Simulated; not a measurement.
# Pt6Os8, r2SCAN: a self-consistent calculation at fixed positions

Program: an electronic-structure code (development build), plane waves with its own PAW datasets. The cell is a known structure type with other elements put in, at an estimated volume. It was generated, and needn't be a real material.

## Input

Lengths are in Å, energies in eV and positions fractional. Keys for the starting density, mixing and convergence are left out.

```yaml
crystal:
  lattice:
    - [6.09784518, 0.0, 0.0]
    - [0.0, 6.09784518, 0.0]
    - [0.0, 0.0, 6.09784518]
  atoms:
    - { symbol: Pt, position: [0.25, 0.0, 0.5] }
    - { symbol: Pt, position: [0.5, 0.75, 0.0] }
    - { symbol: Pt, position: [0.75, 0.0, 0.5] }
    - { symbol: Pt, position: [0.5, 0.25, 0.0] }
    - { symbol: Pt, position: [0.0, 0.5, 0.75] }
    - { symbol: Pt, position: [0.0, 0.5, 0.25] }
    - { symbol: Os, position: [0.25, 0.25, 0.25] }
    - { symbol: Os, position: [0.25, 0.75, 0.75] }
    - { symbol: Os, position: [0.75, 0.75, 0.25] }
    - { symbol: Os, position: [0.75, 0.25, 0.75] }
    - { symbol: Os, position: [0.75, 0.75, 0.75] }
    - { symbol: Os, position: [0.75, 0.25, 0.25] }
    - { symbol: Os, position: [0.25, 0.25, 0.75] }
    - { symbol: Os, position: [0.25, 0.75, 0.25] }
kpoints:
  mp_grid: { grid: [3, 3, 3], shift: [0.0, 0.0, 0.0] }
magnetization:
  spin_polarized: false
scf:
  occupations: { method: gaussian, width: 0.2222 }
  lower_state_search: "off"
hamiltonian:
  pseudopotentials: { kind: paw }
  xc: r2scan
basis:
  ecutwfc: 500
```

## Result

- Free energy: -166348.0321 eV per cell, -11882.0023 eV per atom (its zero depends on the PAW datasets)
- Energy extrapolated to zero smearing: -166347.9299 eV per cell
- Valence electrons: 236
- k-points at the start of the run: 4
- Spin: not polarised

Electrons near each atom are the smooth valence density's integral over a sphere (radii in Å: Pt 1.40, Os 1.40). The spheres may overlap, only waves up to 11 Å⁻¹ are summed, and the values aren't ionic charges.

| Atom | Electrons |
|---|---|
| Pt 1 | 18.77 |
| Pt 2 | 18.77 |
| Pt 3 | 18.77 |
| Pt 4 | 18.77 |
| Pt 5 | 18.77 |
| Pt 6 | 18.77 |
| Os 7 | 16.03 |
| Os 8 | 16.03 |
| Os 9 | 16.03 |
| Os 10 | 16.03 |
| Os 11 | 16.03 |
| Os 12 | 16.03 |
| Os 13 | 16.03 |
| Os 14 | 16.03 |

Long-wave Fourier components of the smooth valence density, as its integral over the cell times exp(-iG·r), in electrons:

| h k l | d, Å | Re | Im |
|---|---|---|---|
| 0 1 1 | 4.312 | -27.6 | 0.00 |
| 0 1 -1 | 4.312 | -27.6 | 0.00 |
| 1 0 1 | 4.312 | -27.6 | 0.00 |
| 1 0 -1 | 4.312 | -27.6 | 0.00 |
| 1 1 0 | 4.312 | -27.6 | 0.00 |
| 1 -1 0 | 4.312 | -27.6 | 0.00 |
| 0 0 2 | 3.049 | -51.7 | 0.00 |
| 0 2 0 | 3.049 | -51.7 | 0.00 |
| 2 0 0 | 3.049 | -51.7 | 0.00 |
| 0 1 2 | 2.727 | 39.4 | 0.00 |
| 0 1 -2 | 2.727 | 39.4 | 0.00 |
| 0 2 1 | 2.727 | -39.4 | 0.00 |
| 0 2 -1 | 2.727 | -39.4 | 0.00 |
| 1 0 2 | 2.727 | -39.4 | 0.00 |

This state isn't known to be the ground state.
